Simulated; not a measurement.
# F6V2, LDA: a self-consistent calculation at fixed positions

Program: an electronic-structure code (development build), plane waves with its own PAW datasets. The cell is a known structure type with other elements put in, at an estimated volume. It was generated, and needn't be a real material.

## Input

Lengths are in Å, energies in eV and positions fractional. Keys for the starting density, mixing and convergence are left out.

```yaml
crystal:
  lattice:
    - [5.37422788, 0.0, 0.0]
    - [-2.68711444, 4.65421898, 0.0]
    - [-2.68711444, 1.551403, 4.49751598]
  atoms:
    - { symbol: F, position: [0.8103, 0.75, 0.75] }
    - { symbol: F, position: [0.25, 0.3103, 0.75] }
    - { symbol: F, position: [0.6897, 0.1897, 0.75] }
    - { symbol: F, position: [0.1897, 0.25, 0.25] }
    - { symbol: F, position: [0.75, 0.6897, 0.25] }
    - { symbol: F, position: [0.3103, 0.8103, 0.25] }
    - { symbol: V, position: [0.0, 0.0, 0.0] }
    - { symbol: V, position: [0.5, 0.5, 0.5] }
kpoints:
  mp_grid: { grid: [4, 4, 4], shift: [0.0, 0.0, 0.0] }
magnetization:
  spin_polarized: true
  magnetic_field: 137.25
scf:
  occupations: { method: cold, width: 0.0855 }
hamiltonian:
  pseudopotentials: { kind: paw }
  xc: lda
basis:
  ecutwfc: 420
```

## Result

- Free energy: -10489.0701 eV per cell, -1311.1338 eV per atom (its zero depends on the PAW datasets)
- Energy extrapolated to zero smearing: -10489.0740 eV per cell
- Valence electrons: 68
- k-points at the start of the run: 13
- Spin: collinear
- Total spin moment of the cell: about 4.0 μB

Electrons near each atom are the smooth valence density's integral over a sphere (radii in Å: F 0.96, V 1.40). The spheres may overlap, only waves up to 11 Å⁻¹ are summed, and the values aren't ionic charges. The spin moments are the program's own, from other spheres that don't overlap.

| Atom | Electrons | Spin moment, μB |
|---|---|---|
| F 1 | 6.71 | 0.01 |
| F 2 | 6.71 | 0.01 |
| F 3 | 6.71 | 0.01 |
| F 4 | 6.71 | 0.01 |
| F 5 | 6.71 | 0.01 |
| F 6 | 6.71 | 0.01 |
| V 7 | 12.87 | 1.51 |
| V 8 | 12.87 | 1.51 |

Long-wave Fourier components of the smooth valence density, as its integral over the cell times exp(-iG·r), in electrons:

| h k l | d, Å | Re | Im |
|---|---|---|---|
| 0 1 1 | 3.831 | 29.1 | 0.00 |
| 1 0 -1 | 3.831 | 29.1 | 0.00 |
| 1 -1 0 | 3.831 | 29.1 | 0.00 |
| 1 -1 -2 | 2.731 | 6.45 | 0.00 |
| 0 1 -1 | 2.731 | 6.45 | 0.00 |
| 1 0 1 | 2.731 | 6.45 | 0.00 |
| 1 -2 -1 | 2.687 | 3.58 | 0.00 |
| 1 1 0 | 2.687 | 3.58 | 0.00 |
| 2 -1 -1 | 2.687 | 3.58 | 0.00 |
| 1 -2 -2 | 2.307 | 13.0 | 0.00 |
| 1 1 1 | 2.307 | -13.0 | 0.00 |
| 1 1 -1 | 2.307 | 13.0 | 0.00 |
| 1 -2 0 | 2.307 | -13.0 | 0.00 |
| 2 -1 -2 | 2.307 | -13.0 | 0.00 |

This state isn't known to be the ground state.
